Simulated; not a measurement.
# Fe4P2O10, a composed functional: a self-consistent calculation at fixed positions

Program: an electronic-structure code (development build), plane waves with its own PAW datasets. The cell is strained, with displaced atoms. It was generated, and needn't be a real material.

## Input

Lengths are in Å, energies in eV and positions fractional. Keys for the starting density, mixing and convergence are left out.

```yaml
crystal:
  lattice:
    - [-0.006003, 5.31753, 0.072575]
    - [5.279698, -0.006003, -0.064587]
    - [2.712237, 2.57105, -6.126902]
  atoms:
    - { symbol: Fe, position: [0.514912, 0.494411, 0.004654] }
    - { symbol: Fe, position: [0.510063, 0.994207, 0.507294] }
    - { symbol: Fe, position: [0.013537, 0.499074, 0.006851] }
    - { symbol: Fe, position: [0.491814, 0.470567, 0.518389] }
    - { symbol: P, position: [0.906962, 0.123882, 0.74697] }
    - { symbol: P, position: [0.10508, 0.859889, 0.248584] }
    - { symbol: O, position: [0.282024, 0.791723, 0.394752] }
    - { symbol: O, position: [0.797758, 0.793624, 0.898582] }
    - { symbol: O, position: [0.823211, 0.794147, 0.390294] }
    - { symbol: O, position: [0.790235, 0.274074, 0.904812] }
    - { symbol: O, position: [0.726673, 0.190363, 0.610286] }
    - { symbol: O, position: [0.18827, 0.678456, 0.122812] }
    - { symbol: O, position: [0.188025, 0.185855, 0.628444] }
    - { symbol: O, position: [0.212107, 0.198112, 0.141783] }
    - { symbol: O, position: [0.648125, 0.392639, 0.248163] }
    - { symbol: O, position: [0.380959, 0.615309, 0.75147] }
kpoints:
  mp_grid: { grid: [4, 4, 3], shift: [0.0, 0.0, 0.0] }
magnetization:
  spin_polarized: false
scf:
  occupations: { method: fermi_dirac }
  lower_state_search: "off"
hamiltonian:
  pseudopotentials: { kind: paw }
  xc: { exchange: r2scan, correlation: pbe }
basis:
  ecutwfc: 500
```

## Result

- Free energy: -25144.8001 eV per cell, -1571.5500 eV per atom (its zero depends on the PAW datasets)
- Energy extrapolated to zero smearing: -25144.6288 eV per cell
- Valence electrons: 134
- k-points at the start of the run: 26
- Spin: not polarised

Electrons near each atom are the smooth valence density's integral over a sphere (radii in Å: Fe 1.40, P 1.39, O 0.95). The spheres may overlap, only waves up to 11 Å⁻¹ are summed, and the values aren't ionic charges.

| Atom | Electrons |
|---|---|
| Fe 1 | 16.25 |
| Fe 2 | 15.73 |
| Fe 3 | 16.12 |
| Fe 4 | 16.01 |
| P 5 | 9.80 |
| P 6 | 9.58 |
| O 7 | 5.90 |
| O 8 | 5.92 |
| O 9 | 6.05 |
| O 10 | 5.91 |
| O 11 | 5.97 |
| O 12 | 5.99 |
| O 13 | 6.13 |
| O 14 | 5.87 |
| O 15 | 5.68 |
| O 16 | 5.69 |

Long-wave Fourier components of the smooth valence density, as its integral over the cell times exp(-iG·r), in electrons:

| h k l | d, Å | Re | Im |
|---|---|---|---|
| 0 0 1 | 6.128 | -0.11 | 0.08 |
| 1 0 0 | 4.926 | -20.8 | 0.85 |
| 0 1 1 | 4.892 | -22.8 | 2.80 |
| 1 0 1 | 4.829 | 20.8 | -2.23 |
| 0 1 0 | 4.805 | -24.3 | -2.10 |
| 1 -1 0 | 3.749 | 0.67 | -0.84 |
| 1 1 1 | 3.742 | -0.15 | 0.35 |
| 1 0 -1 | 3.283 | 32.8 | 4.35 |
| 0 1 2 | 3.270 | -35.9 | 2.82 |
| 1 -1 -1 | 3.252 | 14.3 | -1.83 |
| 1 0 2 | 3.197 | -35.3 | 7.23 |
| 1 1 0 | 3.197 | 13.2 | 4.06 |
| 0 1 -1 | 3.193 | -35.8 | -1.18 |
| 1 1 2 | 3.191 | -11.5 | 5.29 |

This state isn't known to be the ground state.
